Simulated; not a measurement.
# NiSnMn2, PBE: a self-consistent calculation at fixed positions

Program: an electronic-structure code (development build), plane waves with its own PAW datasets. The cell is a known structure type with other elements put in, at an estimated volume. It was generated, and needn't be a real material.

## Input

Lengths are in Å, energies in eV and positions fractional. Keys for the starting density, mixing and convergence are left out.

```yaml
crystal:
  lattice:
    - [0.0, 3.091714, 3.091714]
    - [3.091714, 0.0, 3.091714]
    - [3.091714, 3.091714, 0.0]
  atoms:
    - { symbol: Ni, position: [0.5, 0.5, 0.5] }
    - { symbol: Sn, position: [0.0, 0.0, 0.0] }
    - { symbol: Mn, position: [0.25, 0.25, 0.25] }
    - { symbol: Mn, position: [0.75, 0.75, 0.75] }
kpoints:
  mp_grid: { grid: [5, 5, 5], shift: [0.0, 0.0, 0.0] }
magnetization:
  spin_polarized: false
scf:
  occupations: { method: gaussian, width: 0.0553 }
  lower_state_search: "off"
hamiltonian:
  pseudopotentials: { kind: paw }
  xc: pbe
basis:
  ecutwfc: 420
```

## Result

- Free energy: -19659.8254 eV per cell, -4914.9563 eV per atom (its zero depends on the PAW datasets)
- Energy extrapolated to zero smearing: -19659.8205 eV per cell
- Valence electrons: 62
- k-points at the start of the run: 10
- Spin: not polarised

Electrons near each atom are the smooth valence density's integral over a sphere (radii in Å: Ni 1.38, Sn 1.40, Mn 1.40). The spheres may overlap, only waves up to 11 Å⁻¹ are summed, and the values aren't ionic charges.

| Atom | Electrons |
|---|---|
| Ni 1 | 17.55 |
| Sn 2 | 12.53 |
| Mn 3 | 14.44 |
| Mn 4 | 14.44 |

Long-wave Fourier components of the smooth valence density, as the integral over the cell of the density times exp(-iG·r), in electrons:

| h k l | d, Å | Re | Im |
|---|---|---|---|
| 0 0 1 | 3.570 | -5.32 | 0.00 |
| 0 1 0 | 3.570 | -5.32 | 0.00 |
| 1 0 0 | 3.570 | -5.32 | 0.00 |
| 1 1 1 | 3.570 | -5.32 | 0.00 |
| 0 1 1 | 3.092 | 0.96 | 0.00 |
| 1 0 1 | 3.092 | 0.96 | 0.00 |
| 1 1 0 | 3.092 | 0.96 | 0.00 |
| 0 1 -1 | 2.186 | 33.3 | 0.00 |
| 1 0 -1 | 2.186 | 33.3 | 0.00 |
| 1 1 2 | 2.186 | 33.3 | 0.00 |
| 1 2 1 | 2.186 | 33.3 | 0.00 |
| 1 -1 0 | 2.186 | 33.3 | 0.00 |
| 2 1 1 | 2.186 | 33.3 | 0.00 |
| 0 1 2 | 1.864 | -5.11 | 0.00 |

This state isn't known to be the ground state. Spin polarisation was switched off, and a magnetic state may lie much lower.
